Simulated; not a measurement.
# SrNb, r2SCAN: a self-consistent calculation at fixed positions

Program: an electronic-structure code (development build), plane waves with its own PAW datasets. The cell is a known structure type with other elements put in, at an estimated volume. It was generated, and needn't be a real material.

## Input

Lengths are in Å, energies in eV and positions fractional. Keys for the starting density, mixing and convergence are left out.

```yaml
crystal:
  lattice:
    - [0.0, 2.900537, 2.900537]
    - [2.900537, 0.0, 2.900537]
    - [2.900537, 2.900537, 0.0]
  atoms:
    - { symbol: Sr, position: [0.0, 0.0, 0.0] }
    - { symbol: Nb, position: [0.5, 0.5, 0.5] }
kpoints:
  mp_grid: { grid: [5, 5, 5], shift: [0.0, 0.0, 0.0] }
magnetization:
  spin_polarized: false
scf:
  occupations: { method: cold, width: 0.1816 }
  lower_state_search: "off"
hamiltonian:
  pseudopotentials: { kind: paw }
  xc: r2scan
basis:
  ecutwfc: 500
```

## Result

- Free energy: -8113.7861 eV per cell, -4056.8931 eV per atom (its zero depends on the PAW datasets)
- Energy extrapolated to zero smearing: -8113.7854 eV per cell
- Valence electrons: 23
- k-points at the start of the run: 10
- Spin: not polarised

Electrons near each atom are the smooth valence density's integral over a sphere (radii in Å: Sr 1.40, Nb 1.40). The spheres may overlap, only waves up to 11 Å⁻¹ are summed, and the values aren't ionic charges.

| Atom | Electrons |
|---|---|
| Sr 1 | 8.46 |
| Nb 2 | 11.34 |

Long-wave Fourier components of the smooth valence density, as its integral over the cell times exp(-iG·r), in electrons:

| h k l | d, Å | Re | Im |
|---|---|---|---|
| 0 0 1 | 3.349 | -2.33 | 0.00 |
| 0 1 0 | 3.349 | -2.33 | 0.00 |
| 1 0 0 | 3.349 | -2.33 | 0.00 |
| 1 1 1 | 3.349 | -2.33 | 0.00 |
| 0 1 1 | 2.901 | 10.9 | 0.00 |
| 1 0 1 | 2.901 | 10.9 | 0.00 |
| 1 1 0 | 2.901 | 10.9 | 0.00 |
| 1 2 1 | 2.051 | 6.44 | 0.00 |
| 2 1 1 | 2.051 | 6.44 | 0.00 |
| 0 1 -1 | 2.051 | 6.44 | 0.00 |
| 1 0 -1 | 2.051 | 6.44 | 0.00 |
| 1 1 2 | 2.051 | 6.44 | 0.00 |
| 1 -1 0 | 2.051 | 6.44 | 0.00 |
| 0 1 2 | 1.749 | -1.30 | 0.00 |

This state isn't known to be the ground state.
